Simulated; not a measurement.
# Ti4Zr6Sn6, a composed functional +U: a self-consistent calculation at fixed positions

Program: an electronic-structure code (development build), plane waves with its own PAW datasets. The cell is a known structure type with other elements put in, at an estimated volume. It was generated, and needn't be a real material.

## Input

Lengths are in Å, energies in eV and positions fractional. Keys for the starting density, mixing and convergence are left out.

```yaml
crystal:
  lattice:
    - [8.469438, 0.0, 0.0]
    - [-4.234719, 7.334753, 0.0]
    - [0.0, 0.0, 5.890487]
  atoms:
    - { symbol: Ti, position: [0.3333, 0.6667, 0.0] }
    - { symbol: Ti, position: [0.6666, 0.3333, 0.5] }
    - { symbol: Ti, position: [0.6667, 0.3333, 0.0] }
    - { symbol: Ti, position: [0.3334, 0.6667, 0.5] }
    - { symbol: Zr, position: [0.239, 0.0, 0.25] }
    - { symbol: Zr, position: [0.239, 0.239, 0.75] }
    - { symbol: Zr, position: [0.0, 0.239, 0.25] }
    - { symbol: Zr, position: [0.761, 0.0, 0.75] }
    - { symbol: Zr, position: [0.761, 0.761, 0.25] }
    - { symbol: Zr, position: [0.0, 0.761, 0.75] }
    - { symbol: Sn, position: [0.61, 0.0, 0.25] }
    - { symbol: Sn, position: [0.61, 0.61, 0.75] }
    - { symbol: Sn, position: [0.0, 0.61, 0.25] }
    - { symbol: Sn, position: [0.39, 0.0, 0.75] }
    - { symbol: Sn, position: [0.39, 0.39, 0.25] }
    - { symbol: Sn, position: [0.0, 0.39, 0.75] }
kpoints:
  mp_grid: { grid: [3, 3, 3], shift: [0.0, 0.0, 0.5] }
magnetization:
  spin_polarized: false
scf:
  occupations: { method: fermi_dirac }
  lower_state_search: "off"
hamiltonian:
  pseudopotentials: { kind: paw }
  xc: { exchange: r2scan, correlation: pbe }
  hubbard:
    projectors: all-electron-ortho-atomic
    sites: [{ species: Ti, l: d, u_eff: 2.28 }]
basis:
  ecutwfc: 500
```

## Result

- Free energy: -71412.6869 eV per cell, -4463.2929 eV per atom (its zero depends on the PAW datasets)
- Energy extrapolated to zero smearing: -71412.4908 eV per cell
- Valence electrons: 204
- k-points at the start of the run: 10
- Spin: not polarised

Electrons near each atom are the smooth valence density's integral over a sphere (radii in Å: Ti 1.40, Zr 1.40, Sn 1.40). The spheres may overlap, only waves up to 11 Å⁻¹ are summed, and the values aren't ionic charges.

| Atom | Electrons |
|---|---|
| Ti 1 | 10.59 |
| Ti 2 | 10.59 |
| Ti 3 | 10.59 |
| Ti 4 | 10.59 |
| Zr 5 | 9.83 |
| Zr 6 | 9.84 |
| Zr 7 | 9.84 |
| Zr 8 | 9.83 |
| Zr 9 | 9.84 |
| Zr 10 | 9.84 |
| Sn 11 | 12.46 |
| Sn 12 | 12.46 |
| Sn 13 | 12.46 |
| Sn 14 | 12.46 |
| Sn 15 | 12.46 |
| Sn 16 | 12.46 |

Eigenvalues of the Hubbard occupation matrices (for one spin):

- Ti 1 3d: 0.20 0.20 0.26 0.26 0.47
- Ti 2 3d: 0.20 0.20 0.26 0.26 0.47
- Ti 3 3d: 0.20 0.20 0.26 0.26 0.47
- Ti 4 3d: 0.20 0.20 0.26 0.26 0.47

Long-wave Fourier components of the smooth valence density, as its integral over the cell times exp(-iG·r), in electrons:

| h k l | d, Å | Re | Im |
|---|---|---|---|
| 0 1 0 | 7.335 | -11.5 | 0.00 |
| 1 0 0 | 7.335 | -11.5 | 0.00 |
| 1 -1 0 | 7.335 | -11.5 | 0.00 |
| 1 1 0 | 4.235 | -5.72 | 0.00 |
| 1 -2 0 | 4.235 | -5.72 | 0.00 |
| 2 -1 0 | 4.235 | -5.72 | 0.00 |
| 0 2 0 | 3.667 | -4.78 | 0.00 |
| 2 0 0 | 3.667 | -4.76 | 0.00 |
| 2 -2 0 | 3.667 | -4.76 | 0.00 |
| 1 1 1 | 3.438 | 16.1 | 0.00 |
| 1 1 -1 | 3.438 | -16.1 | 0.00 |
| 1 -2 1 | 3.438 | 16.1 | 0.00 |
| 1 -2 -1 | 3.438 | -16.1 | 0.00 |
| 2 -1 1 | 3.438 | -16.1 | 0.00 |

This state isn't known to be the ground state.
